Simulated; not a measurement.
# MgPdF5, PBE0: a self-consistent calculation at fixed positions

Program: an electronic-structure code (development build), plane waves with its own PAW datasets. The cell is a known structure type with other elements put in, at an estimated volume. It was generated, and needn't be a real material.

## Input

Lengths are in Å, energies in eV and positions fractional. Keys for the starting density, mixing and convergence are left out.

```yaml
crystal:
  lattice:
    - [0.0, 0.0, 3.529217]
    - [3.619863, -3.04959, 1.764608]
    - [3.619863, 3.04959, -1.764608]
  atoms:
    - { symbol: Mg, position: [0.0, 0.0, 0.0] }
    - { symbol: Pd, position: [0.0, 0.5, 0.5] }
    - { symbol: F, position: [0.0, 0.74, 0.74] }
    - { symbol: F, position: [0.0, 0.26, 0.26] }
    - { symbol: F, position: [0.5, 0.5, 0.5] }
    - { symbol: F, position: [0.71, 0.79, 0.21] }
    - { symbol: F, position: [0.29, 0.21, 0.79] }
kpoints:
  mp_grid: { grid: [4, 2, 2], shift: [0, 0, 0] }
magnetization:
  spin_polarized: false
scf:
  occupations: { method: methfessel_paxton, width: 0.0436 }
hamiltonian:
  pseudopotentials: { kind: paw }
  xc: pbe0
basis:
  ecutwfc: 420
```

## Result

The hybrid ran on the mesh above. Its free energy and density were then corrected to a 6×4×4 mesh, by adding the change that a PBE run showed between the two meshes.

- Free energy: -12936.5080 eV per cell, -1848.0726 eV per atom (its zero depends on the PAW datasets)
- Valence electrons: 63
- k-points at the start of the run: 9
- Spin: not polarised

Electrons near each atom are the smooth valence density's integral over a sphere (radii in Å: Mg 1.40, Pd 1.40, F 0.96). The spheres may overlap, only waves up to 11 Å⁻¹ are summed, and the values aren't ionic charges.

| Atom | Electrons |
|---|---|
| Mg 1 | 9.52 |
| Pd 2 | 20.50 |
| F 3 | 6.94 |
| F 4 | 6.94 |
| F 5 | 7.08 |
| F 6 | 6.90 |
| F 7 | 6.90 |

Long-wave Fourier components of the smooth valence density, as its integral over the cell times exp(-iG·r), in electrons:

| h k l | d, Å | Re | Im |
|---|---|---|---|
| 0 0 1 | 4.665 | -10.3 | 0.00 |
| 0 1 0 | 4.665 | -10.3 | 0.00 |
| 0 1 1 | 3.620 | 26.4 | 0.00 |
| 1 0 -1 | 3.172 | -11.1 | 0.00 |
| 1 1 0 | 3.172 | -11.1 | 0.00 |
| 1 1 -1 | 3.055 | 21.4 | 0.00 |
| 1 0 0 | 3.055 | 21.4 | 0.00 |
| 0 1 -1 | 3.050 | 25.7 | 0.00 |
| 1 0 -2 | 2.334 | -0.87 | 0.00 |
| 1 1 1 | 2.334 | -0.87 | 0.00 |
| 1 -1 -1 | 2.334 | -0.87 | 0.00 |
| 1 2 0 | 2.334 | -0.87 | 0.00 |
| 0 0 2 | 2.332 | 2.72 | 0.00 |
| 0 2 0 | 2.332 | 2.72 | 0.00 |

This state isn't known to be the ground state.
